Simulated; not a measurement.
# Au2Y2O6Bi2F2Ca2, PBEsol: a self-consistent calculation at fixed positions

Program: an electronic-structure code (development build), plane waves with its own PAW datasets. The cell is a stack of two films. It was generated, and needn't be a real material.

## Input

Lengths are in Å, energies in eV and positions fractional. Keys for the starting density, mixing and convergence are left out.

```yaml
crystal:
  lattice:
    - [3.679733, -0.001976, -0.00252]
    - [0.88327, 13.405239, 0.004315]
    - [-0.005069, 0.002717, 7.389568]
  atoms:
    - { symbol: Au, position: [0.732032, 0.636385, 0.178434] }
    - { symbol: Au, position: [0.012588, 0.127586, 0.113755] }
    - { symbol: "Y", position: [0.572251, 0.920028, 0.330638] }
    - { symbol: "Y", position: [0.37581, 0.381339, 0.140893] }
    - { symbol: O, position: [0.660056, 0.79659, 0.10604] }
    - { symbol: O, position: [0.892716, 0.290434, 0.059504] }
    - { symbol: O, position: [0.840008, 0.481051, 0.233351] }
    - { symbol: O, position: [0.061297, 0.972258, 0.16249] }
    - { symbol: O, position: [0.074403, 0.774456, 0.561109] }
    - { symbol: O, position: [0.548118, 0.805618, 0.826397] }
    - { symbol: Bi, position: [0.100606, 0.90295, 0.787651] }
    - { symbol: Bi, position: [0.591062, 0.685651, 0.611572] }
    - { symbol: F, position: [0.063399, 0.308304, 0.84098] }
    - { symbol: F, position: [0.591238, 0.273199, 0.563635] }
    - { symbol: Ca, position: [0.098308, 0.182331, 0.621546] }
    - { symbol: Ca, position: [0.580062, 0.403829, 0.784427] }
kpoints:
  mp_grid: { grid: [5, 2, 3], shift: [0.5, 0.5, 0.5] }
magnetization:
  spin_polarized: false
scf:
  occupations: { method: fermi_dirac }
  lower_state_search: "off"
hamiltonian:
  pseudopotentials: { kind: paw }
  xc: pbesol
basis:
  ecutwfc: 420
```

## Result

- Free energy: -66639.9490 eV per cell, -4164.9968 eV per atom (its zero depends on the PAW datasets)
- Energy extrapolated to zero smearing: -66639.8527 eV per cell
- Valence electrons: 160
- k-points at the start of the run: 15
- Spin: not polarised

Electrons near each atom are the smooth valence density's integral over a sphere (radii in Å: Au 1.40, Y 1.40, O 0.95, Bi 1.40, F 0.96, Ca 1.40). The spheres may overlap, only waves up to 11 Å⁻¹ are summed, and the values aren't ionic charges.

| Atom | Electrons |
|---|---|
| Au 1 | 17.65 |
| Au 2 | 17.69 |
| Y 3 | 8.75 |
| Y 4 | 8.92 |
| O 5 | 5.41 |
| O 6 | 5.61 |
| O 7 | 5.53 |
| O 8 | 5.55 |
| O 9 | 5.57 |
| O 10 | 5.58 |
| Bi 11 | 12.74 |
| Bi 12 | 12.74 |
| F 13 | 6.76 |
| F 14 | 6.70 |
| Ca 15 | 8.42 |
| Ca 16 | 8.54 |

Long-wave Fourier components of the smooth valence density, as its integral over the cell times exp(-iG·r), in electrons:

| h k l | d, Å | Re | Im |
|---|---|---|---|
| 0 1 0 | 13.406 | 4.05 | 4.45 |
| 0 0 1 | 7.390 | 19.2 | -7.75 |
| 0 2 0 | 6.703 | -24.4 | 7.99 |
| 0 1 1 | 6.473 | 0.91 | -9.43 |
| 0 1 -1 | 6.470 | -0.24 | -15.8 |
| 0 2 1 | 4.966 | -13.7 | -16.6 |
| 0 2 -1 | 4.963 | 32.0 | 25.3 |
| 0 3 0 | 4.469 | 9.38 | 3.72 |
| 0 3 1 | 3.825 | -1.12 | -10.4 |
| 0 3 -1 | 3.822 | 0.10 | -3.38 |
| 0 0 2 | 3.695 | -23.6 | -46.0 |
| 1 0 0 | 3.672 | 9.85 | 19.5 |
| 1 1 0 | 3.602 | 6.18 | -40.2 |
| 0 1 2 | 3.563 | -0.08 | -7.31 |

This state isn't known to be the ground state.
